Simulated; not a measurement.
# RbAlF4, r2SCAN: a self-consistent calculation at fixed positions

Program: an electronic-structure code (development build), plane waves with its own PAW datasets. The cell matches entry 1000453 of the Crystallography Open Database, at 1.020 times its volume per atom.

## Input

Lengths are in Å, energies in eV and positions fractional. Keys for the starting density, mixing and convergence are left out.

```yaml
crystal:
  lattice:
    - [3.68243, 0.0, 0.0]
    - [0.0, 3.68243, 0.0]
    - [0.0, 0.0, 6.347174]
  atoms:
    - { symbol: Rb, position: [0.5, 0.5, 0.5] }
    - { symbol: Al, position: [0.0, 0.0, 0.0] }
    - { symbol: F, position: [0.5, 0.0, 0.0] }
    - { symbol: F, position: [0.0, 0.5, 0.0] }
    - { symbol: F, position: [0.0, 0.0, 0.277] }
    - { symbol: F, position: [0.0, 0.0, 0.723] }
kpoints:
  mp_grid: { grid: [5, 5, 3], shift: [0.5, 0.5, 0.0] }
magnetization:
  spin_polarized: false
scf:
  occupations: { method: fermi_dirac }
  lower_state_search: "off"
hamiltonian:
  pseudopotentials: { kind: paw }
  xc: r2scan
basis:
  ecutwfc: 500
```

## Result

- Free energy: -7067.7147 eV per cell, -1177.9525 eV per atom (its zero depends on the PAW datasets)
- Energy extrapolated to zero smearing: -7067.7147 eV per cell
- Valence electrons: 40
- k-points at the start of the run: 12
- Spin: not polarised

Electrons near each atom are the smooth valence density's integral over a sphere (radii in Å: Rb 1.40, Al 1.40, F 0.96). The spheres may overlap, only waves up to 11 Å⁻¹ are summed, and the values aren't ionic charges.

| Atom | Electrons |
|---|---|
| Rb 1 | 7.45 |
| Al 2 | 4.58 |
| F 3 | 6.84 |
| F 4 | 6.84 |
| F 5 | 6.80 |
| F 6 | 6.80 |

Long-wave Fourier components of the smooth valence density, as its integral over the cell times exp(-iG·r), in electrons:

| h k l | d, Å | Re | Im |
|---|---|---|---|
| 0 0 1 | 6.347 | 5.74 | 0.00 |
| 0 1 0 | 3.682 | 7.70 | 0.00 |
| 1 0 0 | 3.682 | 7.70 | 0.00 |
| 0 1 1 | 3.185 | 3.01 | 0.00 |
| 0 1 -1 | 3.185 | 3.01 | 0.00 |
| 1 0 1 | 3.185 | 3.01 | 0.00 |
| 1 0 -1 | 3.185 | 3.01 | 0.00 |
| 0 0 2 | 3.174 | 5.47 | 0.00 |
| 1 1 0 | 2.604 | 3.59 | 0.00 |
| 1 -1 0 | 2.604 | 3.59 | 0.00 |
| 1 1 1 | 2.409 | -14.1 | 0.00 |
| 1 1 -1 | 2.409 | -14.1 | 0.00 |
| 1 -1 1 | 2.409 | -14.1 | 0.00 |
| 1 -1 -1 | 2.409 | -14.1 | 0.00 |

This state isn't known to be the ground state.
